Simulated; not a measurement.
# Au4Hg2La4, PBE: a self-consistent calculation at fixed positions

Program: an electronic-structure code (development build), plane waves with its own PAW datasets. The cell is a known structure type with other elements put in, then strained and with its atoms displaced. It was generated, and needn't be a real material.

## Input

Lengths are in Å, energies in eV and positions fractional. Keys for the starting density, mixing and convergence are left out.

```yaml
crystal:
  lattice:
    - [8.060862, 0.0154, -0.009049]
    - [0.0154, 8.015776, -0.007803]
    - [-0.004477, -0.00386, 3.971172]
  atoms:
    - { symbol: Au, position: [0.363742, 0.879504, 0.997042] }
    - { symbol: Au, position: [0.133126, 0.37811, 0.07791] }
    - { symbol: Au, position: [0.628135, 0.122138, 0.040442] }
    - { symbol: Au, position: [0.881835, 0.629364, 0.960538] }
    - { symbol: Hg, position: [0.967049, 0.997541, 0.990561] }
    - { symbol: Hg, position: [0.50024, 0.509313, 0.981126] }
    - { symbol: La, position: [0.172355, 0.695849, 0.449897] }
    - { symbol: La, position: [0.331285, 0.163088, 0.523905] }
    - { symbol: La, position: [0.836215, 0.306073, 0.498653] }
    - { symbol: La, position: [0.688897, 0.808573, 0.526021] }
kpoints:
  mp_grid: { grid: [3, 3, 5], shift: [0.5, 0.0, 0.5] }
magnetization:
  spin_polarized: false
scf:
  occupations: { method: gaussian, width: 0.0907 }
  lower_state_search: "off"
hamiltonian:
  pseudopotentials: { kind: paw }
  xc: pbe
basis:
  ecutwfc: 420
```

## Result

- Free energy: -105231.4411 eV per cell, -10523.1441 eV per atom (its zero depends on the PAW datasets)
- Energy extrapolated to zero smearing: -105231.4257 eV per cell
- Valence electrons: 160
- k-points at the start of the run: 23
- Spin: not polarised

Electrons near each atom are the smooth valence density's integral over a sphere (radii in Å: Au 1.40, Hg 1.40, La 1.40). The spheres may overlap, only waves up to 11 Å⁻¹ are summed, and the values aren't ionic charges.

| Atom | Electrons |
|---|---|
| Au 1 | 17.98 |
| Au 2 | 17.92 |
| Au 3 | 17.96 |
| Au 4 | 17.99 |
| Hg 5 | 18.62 |
| Hg 6 | 18.54 |
| La 7 | 8.27 |
| La 8 | 8.24 |
| La 9 | 8.23 |
| La 10 | 8.27 |

Long-wave Fourier components of the smooth valence density, as its integral over the cell times exp(-iG·r), in electrons:

| h k l | d, Å | Re | Im |
|---|---|---|---|
| 1 0 0 | 8.061 | 1.77 | 2.33 |
| 0 1 0 | 8.016 | 2.57 | 2.60 |
| 1 1 0 | 5.695 | -3.40 | 4.38 |
| 1 -1 0 | 5.673 | -4.15 | 2.09 |
| 2 0 0 | 4.030 | 12.7 | 7.23 |
| 0 2 0 | 4.008 | 15.0 | -2.50 |
| 0 0 1 | 3.971 | 61.5 | -3.93 |
| 2 1 0 | 3.606 | -25.8 | 7.31 |
| 2 -1 0 | 3.595 | 18.3 | 6.88 |
| 1 2 0 | 3.594 | 23.2 | 3.39 |
| 1 -2 0 | 3.583 | -28.3 | -2.38 |
| 1 0 -1 | 3.566 | 4.90 | 3.76 |
| 0 1 -1 | 3.561 | 8.74 | 1.83 |
| 1 0 1 | 3.559 | -7.06 | -0.15 |

This state isn't known to be the ground state.
